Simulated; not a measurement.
# Au2B6Re2, a composed functional: a self-consistent calculation at fixed positions

Program: an electronic-structure code (development build), plane waves with its own PAW datasets. The cell is a known structure type with other elements put in, then strained and with its atoms displaced. It was generated, and needn't be a real material.

## Input

Lengths are in Å, energies in eV and positions fractional. Keys for the starting density, mixing and convergence are left out.

```yaml
crystal:
  lattice:
    - [4.960033, 0.066424, 0.019388]
    - [-2.422492, 4.252936, 0.051274]
    - [0.019434, 0.070566, 5.037879]
  atoms:
    - { symbol: Au, position: [0.304919, 0.66924, 0.236533] }
    - { symbol: Au, position: [0.676668, 0.352795, 0.758811] }
    - { symbol: B, position: [0.796579, 0.564874, 0.259391] }
    - { symbol: B, position: [0.223567, 0.758048, 0.761674] }
    - { symbol: B, position: [0.471774, 0.227187, 0.261815] }
    - { symbol: B, position: [0.233109, 0.434428, 0.777196] }
    - { symbol: B, position: [0.762189, 0.233604, 0.260085] }
    - { symbol: B, position: [0.534358, 0.773526, 0.744249] }
    - { symbol: Re, position: [0.996835, 0.005529, 0.007008] }
    - { symbol: Re, position: [0.012638, 0.997134, 0.48896] }
kpoints:
  mp_grid: { grid: [3, 3, 2], shift: [0, 0, 0] }
magnetization:
  spin_polarized: false
scf:
  occupations: { method: fermi_dirac, width: 0.0385 }
hamiltonian:
  pseudopotentials: { kind: paw }
  xc: { preset: r2scan0, exx: 0.289 }
basis:
  ecutwfc: 500
```

## Result

The hybrid ran on the mesh above. Its free energy and density were then corrected to a 4×4×4 mesh, by adding the change that an r2SCAN run showed between the two meshes.

- Free energy: -49000.0682 eV per cell, -4900.0068 eV per atom (its zero depends on the PAW datasets)
- Valence electrons: 86
- k-points at the start of the run: 10
- Spin: not polarised

Electrons near each atom are the smooth valence density's integral over a sphere (radii in Å: Au 1.40, B 1.15, Re 1.40). The spheres may overlap, only waves up to 11 Å⁻¹ are summed, and the values aren't ionic charges.

| Atom | Electrons |
|---|---|
| Au 1 | 17.98 |
| Au 2 | 17.92 |
| B 3 | 3.43 |
| B 4 | 3.44 |
| B 5 | 3.47 |
| B 6 | 3.38 |
| B 7 | 3.64 |
| B 8 | 3.36 |
| Re 9 | 14.04 |
| Re 10 | 14.01 |

Long-wave Fourier components of the smooth valence density, as its integral over the cell times exp(-iG·r), in electrons:

| h k l | d, Å | Re | Im |
|---|---|---|---|
| 0 0 1 | 5.036 | 2.23 | -1.38 |
| 1 0 0 | 4.342 | 7.63 | -1.30 |
| 0 1 0 | 4.284 | 3.08 | 0.91 |
| 1 -1 0 | 4.243 | 2.44 | -2.71 |
| 1 0 1 | 3.322 | -18.1 | -2.64 |
| 0 1 1 | 3.309 | 14.9 | -2.59 |
| 1 -1 -1 | 3.257 | -15.9 | -0.06 |
| 1 0 -1 | 3.256 | 17.0 | 2.46 |
| 1 -1 1 | 3.232 | 14.1 | 3.87 |
| 0 1 -1 | 3.219 | -16.9 | 2.56 |
| 0 0 2 | 2.518 | -12.5 | 0.65 |
| 1 1 0 | 2.504 | 32.5 | -0.47 |
| 2 -1 0 | 2.479 | 32.6 | 2.43 |
| 1 -2 0 | 2.447 | 31.6 | 3.57 |

This state isn't known to be the ground state.
